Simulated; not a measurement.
# Cs2NaVO6, r2SCAN: a self-consistent calculation at fixed positions

Program: an electronic-structure code (development build), plane waves with its own PAW datasets. The cell is a slab in vacuum. It was generated, and needn't be a real material.

## Input

Lengths are in Å, energies in eV and positions fractional. Keys for the starting density, mixing and convergence are left out.

```yaml
crystal:
  lattice:
    - [6.390762, 0.0, 0.0]
    - [3.096639, -5.500675, 0.0]
    - [0.0, 0.0, 15.837333]
  atoms:
    - { symbol: Cs, position: [0.254953, 0.24258, 0.042059] }
    - { symbol: Cs, position: [0.532323, 0.558976, 0.199599] }
    - { symbol: Na, position: [0.173558, 0.251879, 0.293254] }
    - { symbol: V, position: [0.884799, 0.883388, 0.132348], spin: 2.0 }
    - { symbol: O, position: [0.002138, 0.551886, 0.195403] }
    - { symbol: O, position: [0.542372, 0.06007, 0.187133] }
    - { symbol: O, position: [0.713009, 0.184016, 0.055667] }
    - { symbol: O, position: [0.174545, 0.759547, 0.019274] }
    - { symbol: O, position: [0.68973, 0.72248, 0.054256] }
    - { symbol: O, position: [0.999136, 0.049726, 0.210071] }
kpoints:
  mp_grid: { grid: [3, 3, 1], shift: [0.0, 0.0, 0.0] }
magnetization:
  spin_polarized: true
scf:
  occupations: { method: fermi_dirac }
hamiltonian:
  pseudopotentials: { kind: paw }
  xc: r2scan
basis:
  ecutwfc: 500
```

## Result

- Free energy: -19181.7445 eV per cell, -1918.1744 eV per atom (its zero depends on the PAW datasets)
- Energy extrapolated to zero smearing: -19181.7238 eV per cell
- Valence electrons: 76
- k-points at the start of the run: 5
- Spin: collinear
- Total spin moment of the cell: about -4.0 μB

Electrons near each atom are the smooth valence density's integral over a sphere (radii in Å: Cs 1.40, Na 1.40, V 1.40, O 0.95). The spheres may overlap, only waves up to 11 Å⁻¹ are summed, and the values aren't ionic charges. The spin moments are the program's own, from other spheres that don't overlap.

| Atom | Electrons | Spin moment, μB |
|---|---|---|
| Cs 1 | 6.70 | -0.03 |
| Cs 2 | 6.69 | -0.01 |
| Na 3 | 8.20 | 0.00 |
| V 4 | 12.02 | 0.76 |
| O 5 | 5.49 | -0.34 |
| O 6 | 5.40 | -0.77 |
| O 7 | 5.36 | -0.87 |
| O 8 | 5.26 | -1.14 |
| O 9 | 5.28 | -1.14 |
| O 10 | 5.48 | -0.32 |

Long-wave Fourier components of the smooth valence density, as its integral over the cell times exp(-iG·r), in electrons:

| h k l | d, Å | Re | Im |
|---|---|---|---|
| 0 0 1 | 15.837 | 40.4 | -49.9 |
| 0 0 2 | 7.919 | -7.17 | -35.4 |
| 1 0 0 | 5.569 | 10.7 | 2.40 |
| 0 1 0 | 5.501 | 9.26 | -0.53 |
| 1 1 0 | 5.483 | -6.27 | 9.98 |
| 0 0 3 | 5.279 | -6.63 | -3.78 |
| 1 0 1 | 5.254 | 5.43 | -2.16 |
| 1 0 -1 | 5.254 | 0.54 | 15.5 |
| 0 1 1 | 5.196 | 4.02 | 0.97 |
| 0 1 -1 | 5.196 | 9.66 | 12.8 |
| 1 1 1 | 5.181 | 6.01 | 16.9 |
| 1 1 -1 | 5.181 | -3.95 | 5.00 |
| 1 0 2 | 4.555 | 9.06 | -1.62 |
| 1 0 -2 | 4.555 | -19.4 | 5.39 |

This state isn't known to be the ground state.
